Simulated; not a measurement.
# Co2Pb4, PBE: a self-consistent calculation at fixed positions

Program: an electronic-structure code (development build), plane waves with its own PAW datasets. The cell is a known structure type with other elements put in, then strained and with its atoms displaced. It was generated, and needn't be a real material.

## Input

Lengths are in Å, energies in eV and positions fractional. Keys for the starting density, mixing and convergence are left out.

```yaml
crystal:
  lattice:
    - [-3.174636, 3.35111, 2.850131]
    - [3.210532, -3.379528, 2.923213]
    - [3.251934, 3.456826, -2.882423]
  atoms:
    - { symbol: Co, position: [0.243255, 0.230113, 0.055761] }
    - { symbol: Co, position: [0.744662, 0.758459, 0.001357] }
    - { symbol: Pb, position: [0.599161, 0.196385, 0.851638] }
    - { symbol: Pb, position: [0.196772, 0.316051, 0.439335] }
    - { symbol: Pb, position: [0.302573, 0.826332, 0.102566] }
    - { symbol: Pb, position: [0.779201, 0.615795, 0.472493] }
kpoints:
  mp_grid: { grid: [4, 4, 4], shift: [0.5, 0.0, 0.0] }
magnetization:
  spin_polarized: false
scf:
  occupations: { method: fermi_dirac }
  lower_state_search: "off"
hamiltonian:
  pseudopotentials: { kind: paw }
  xc: pbe
basis:
  ecutwfc: 420
```

## Result

- Free energy: -57872.9897 eV per cell, -9645.4983 eV per atom (its zero depends on the PAW datasets)
- Energy extrapolated to zero smearing: -57872.8976 eV per cell
- Valence electrons: 90
- k-points at the start of the run: 32
- Spin: not polarised

Electrons near each atom are the smooth valence density's integral over a sphere (radii in Å: Co 1.39, Pb 1.40). The spheres may overlap, only waves up to 11 Å⁻¹ are summed, and the values aren't ionic charges.

| Atom | Electrons |
|---|---|
| Co 1 | 17.28 |
| Co 2 | 16.61 |
| Pb 3 | 12.20 |
| Pb 4 | 12.43 |
| Pb 5 | 12.18 |
| Pb 6 | 12.16 |

Long-wave Fourier components of the smooth valence density, as its integral over the cell times exp(-iG·r), in electrons:

| h k l | d, Å | Re | Im |
|---|---|---|---|
| 0 0 1 | 4.742 | 23.6 | -8.88 |
| 1 -1 0 | 4.632 | 23.8 | -9.28 |
| 0 1 -1 | 4.424 | 13.6 | 2.35 |
| 1 0 0 | 4.381 | -6.19 | -3.28 |
| 0 1 0 | 4.332 | -0.99 | -3.00 |
| 1 0 -1 | 4.278 | 4.90 | 2.18 |
| 1 -1 1 | 3.403 | 8.79 | -10.4 |
| 1 -1 -1 | 3.230 | 2.07 | 6.14 |
| 1 1 -1 | 2.886 | 3.36 | -4.59 |
| 0 1 -2 | 2.693 | -11.4 | 11.4 |
| 1 0 1 | 2.687 | -20.2 | -6.81 |
| 1 -2 1 | 2.666 | 27.2 | 1.46 |
| 2 -1 0 | 2.634 | 17.4 | 5.34 |
| 0 1 1 | 2.631 | 15.7 | 4.16 |

This state isn't known to be the ground state.
